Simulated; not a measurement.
# AmP, PBE: a self-consistent calculation at fixed positions

Program: an electronic-structure code (development build), plane waves with its own PAW datasets. The cell matches entry 1008974 of the Crystallography Open Database, at 1.045 times its volume per atom.

## Input

Lengths are in Å, energies in eV and positions fractional. Keys for the starting density, mixing and convergence are left out.

```yaml
crystal:
  lattice:
    - [0.0, 2.897625, 2.897625]
    - [2.897625, 0.0, 2.897625]
    - [2.897625, 2.897625, 0.0]
  atoms:
    - { symbol: Am, position: [0.0, 0.0, 0.0] }
    - { symbol: P, position: [0.5, 0.5, 0.5] }
kpoints:
  mp_grid: { grid: [5, 5, 5], shift: [0.0, 0.0, 0.0] }
magnetization:
  spin_polarized: false
scf:
  occupations: { method: fermi_dirac }
  lower_state_search: "off"
hamiltonian:
  pseudopotentials: { kind: paw }
  xc: pbe
basis:
  ecutwfc: 420
```

## Result

- Free energy: -16369.5421 eV per cell, -8184.7710 eV per atom (its zero depends on the PAW datasets)
- Energy extrapolated to zero smearing: -16369.2267 eV per cell
- Valence electrons: 22
- k-points at the start of the run: 10
- Spin: not polarised

Electrons near each atom are the smooth valence density's integral over a sphere (radii in Å: Am 1.40, P 1.39). The spheres may overlap, only waves up to 11 Å⁻¹ are summed, and the values aren't ionic charges.

| Atom | Electrons |
|---|---|
| Am 1 | 14.27 |
| P 2 | 4.55 |

Long-wave Fourier components of the smooth valence density, as the integral over the cell of the density times exp(-iG·r), in electrons:

| h k l | d, Å | Re | Im |
|---|---|---|---|
| 0 1 0 | 3.346 | 7.31 | 0.00 |
| 1 0 0 | 3.346 | 7.31 | 0.00 |
| 1 1 1 | 3.346 | 7.31 | 0.00 |
| 0 0 1 | 3.346 | 7.31 | 0.00 |
| 0 1 1 | 2.898 | 9.83 | 0.00 |
| 1 0 1 | 2.898 | 9.83 | 0.00 |
| 1 1 0 | 2.898 | 9.83 | 0.00 |
| 1 1 2 | 2.049 | 5.18 | 0.00 |
| 1 2 1 | 2.049 | 5.18 | 0.00 |
| 1 -1 0 | 2.049 | 5.18 | 0.00 |
| 2 1 1 | 2.049 | 5.18 | 0.00 |
| 0 1 -1 | 2.049 | 5.18 | 0.00 |
| 1 0 -1 | 2.049 | 5.18 | 0.00 |
| 0 1 2 | 1.747 | 3.40 | 0.00 |

This state isn't known to be the ground state.
